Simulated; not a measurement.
# NiMn3P, PBE: a self-consistent calculation at fixed positions

Program: an electronic-structure code (development build), plane waves with its own PAW datasets. The cell is a known structure type with other elements put in, at an estimated volume. It was generated, and needn't be a real material.

## Input

Lengths are in Å, energies in eV and positions fractional. Keys for the starting density, mixing and convergence are left out.

```yaml
crystal:
  lattice:
    - [4.059453, 0.0, 0.0]
    - [0.0, 4.059453, 0.0]
    - [0.0, 0.0, 4.059453]
  atoms:
    - { symbol: Ni, position: [0.0, 0.0, 0.0] }
    - { symbol: Mn, position: [0.0, 0.5, 0.5] }
    - { symbol: Mn, position: [0.5, 0.0, 0.5] }
    - { symbol: Mn, position: [0.5, 0.5, 0.0] }
    - { symbol: P, position: [0.5, 0.5, 0.5] }
kpoints:
  mp_grid: { grid: [5, 5, 5], shift: [0.5, 0.5, 0.5] }
magnetization:
  spin_polarized: false
scf:
  occupations: { method: fermi_dirac }
  lower_state_search: "off"
hamiltonian:
  pseudopotentials: { kind: paw }
  xc: pbe
basis:
  ecutwfc: 420
```

## Result

- Free energy: -18288.5789 eV per cell, -3657.7158 eV per atom (its zero depends on the PAW datasets)
- Energy extrapolated to zero smearing: -18288.4247 eV per cell
- Valence electrons: 68
- k-points at the start of the run: 10
- Spin: not polarised

Electrons near each atom are the smooth valence density's integral over a sphere (radii in Å: Ni 1.38, Mn 1.40, P 1.39). The spheres may overlap, only waves up to 11 Å⁻¹ are summed, and the values aren't ionic charges.

| Atom | Electrons |
|---|---|
| Ni 1 | 17.19 |
| Mn 2 | 14.98 |
| Mn 3 | 14.98 |
| Mn 4 | 14.98 |
| P 5 | 7.04 |

Long-wave Fourier components of the smooth valence density, as its integral over the cell times exp(-iG·r), in electrons:

| h k l | d, Å | Re | Im |
|---|---|---|---|
| 0 0 1 | 4.059 | 0.25 | 0.00 |
| 0 1 0 | 4.059 | 0.25 | 0.00 |
| 1 0 0 | 4.059 | 0.25 | 0.00 |
| 0 1 1 | 2.870 | 4.86 | 0.00 |
| 0 1 -1 | 2.870 | 4.86 | 0.00 |
| 1 0 1 | 2.870 | 4.86 | 0.00 |
| 1 0 -1 | 2.870 | 4.86 | 0.00 |
| 1 1 0 | 2.870 | 4.86 | 0.00 |
| 1 -1 0 | 2.870 | 4.86 | 0.00 |
| 1 1 1 | 2.344 | 36.8 | 0.00 |
| 1 1 -1 | 2.344 | 36.8 | 0.00 |
| 1 -1 1 | 2.344 | 36.8 | 0.00 |
| 1 -1 -1 | 2.344 | 36.8 | 0.00 |
| 0 0 2 | 2.030 | 33.7 | 0.00 |

This state isn't known to be the ground state.
